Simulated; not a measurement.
# Li2V4O8, PBE +U: a self-consistent calculation at fixed positions

Program: an electronic-structure code (development build), plane waves with its own PAW datasets. The cell is a known structure type with other elements put in, at an estimated volume. It was generated, and needn't be a real material.

## Input

Lengths are in Å, energies in eV and positions fractional. Keys for the starting density, mixing and convergence are left out.

```yaml
crystal:
  lattice:
    - [0.0, 4.09382839, 4.09382839]
    - [4.09382839, 0.0, 4.09382839]
    - [4.09382839, 4.09382839, 0.0]
  atoms:
    - { symbol: Li, position: [0.125, 0.125, 0.125] }
    - { symbol: Li, position: [0.875, 0.875, 0.875] }
    - { symbol: V, position: [0.5, 0.5, 0.5], spin: 2.0 }
    - { symbol: V, position: [0.0, 0.5, 0.5], spin: 2.0 }
    - { symbol: V, position: [0.5, 0.5, 0.0], spin: -2.0 }
    - { symbol: V, position: [0.5, 0.0, 0.5], spin: -2.0 }
    - { symbol: O, position: [0.2647, 0.2647, 0.2647] }
    - { symbol: O, position: [0.2941, 0.7353, 0.7353] }
    - { symbol: O, position: [0.2647, 0.2647, 0.7059] }
    - { symbol: O, position: [0.7353, 0.2941, 0.7353] }
    - { symbol: O, position: [0.7059, 0.2647, 0.2647] }
    - { symbol: O, position: [0.7353, 0.7353, 0.7353] }
    - { symbol: O, position: [0.2647, 0.7059, 0.2647] }
    - { symbol: O, position: [0.7353, 0.7353, 0.2941] }
kpoints:
  mp_grid: { grid: [4, 4, 4], shift: [0.0, 0.0, 0.0] }
magnetization:
  spin_polarized: true
scf:
  occupations: { method: cold, width: 0.0977 }
hamiltonian:
  pseudopotentials: { kind: paw }
  xc: pbe
  hubbard:
    projectors: all-electron-ortho-atomic
    sites: [{ species: V, l: d, u: 5.89, j: 0.77 }]
basis:
  ecutwfc: 420
```

## Result

- Free energy: -16595.3734 eV per cell, -1185.3838 eV per atom (its zero depends on the PAW datasets)
- Energy extrapolated to zero smearing: -16595.3734 eV per cell
- Valence electrons: 106
- k-points at the start of the run: 36 (the crystal's symmetry wasn't imposed)
- Spin: collinear
- Total spin moment of the cell: about 0.0 μB

Electrons near each atom are the smooth valence density's integral over a sphere (radii in Å: Li 1.40, V 1.40, O 0.95). The spheres may overlap, only waves up to 11 Å⁻¹ are summed, and the values aren't ionic charges. The spin moments are the program's own, from other spheres that don't overlap.

| Atom | Electrons | Spin moment, μB |
|---|---|---|
| Li 1 | 3.48 | 0.00 |
| Li 2 | 3.48 | 0.00 |
| V 3 | 13.51 | 1.44 |
| V 4 | 13.37 | 0.78 |
| V 5 | 13.37 | -0.78 |
| V 6 | 13.51 | -1.44 |
| O 7 | 5.84 | -0.01 |
| O 8 | 5.84 | 0.02 |
| O 9 | 5.84 | -0.02 |
| O 10 | 5.84 | 0.01 |
| O 11 | 5.84 | 0.02 |
| O 12 | 5.84 | -0.01 |
| O 13 | 5.84 | 0.01 |
| O 14 | 5.84 | -0.02 |

Long-wave Fourier components of the smooth valence density, as its integral over the cell times exp(-iG·r), in electrons:

| h k l | d, Å | Re | Im |
|---|---|---|---|
| 0 0 1 | 4.727 | -23.5 | 0.00 |
| 0 1 0 | 4.727 | -23.4 | 0.00 |
| 1 0 0 | 4.727 | -23.5 | 0.00 |
| 1 1 1 | 4.727 | 23.4 | 0.00 |
| 1 0 1 | 4.094 | 0.23 | 0.00 |
| 0 1 -1 | 2.895 | 4.96 | 0.00 |
| 1 0 -1 | 2.895 | 5.21 | 0.00 |
| 1 1 2 | 2.895 | -4.96 | 0.00 |
| 1 2 1 | 2.895 | -4.63 | 0.00 |
| 1 -1 0 | 2.895 | 4.96 | 0.00 |
| 2 1 1 | 2.895 | -4.96 | 0.00 |
| 1 1 -1 | 2.469 | 14.7 | 0.00 |
| 1 2 0 | 2.469 | -15.2 | 0.00 |
| 2 1 0 | 2.469 | -14.7 | 0.00 |

This state isn't known to be the ground state.
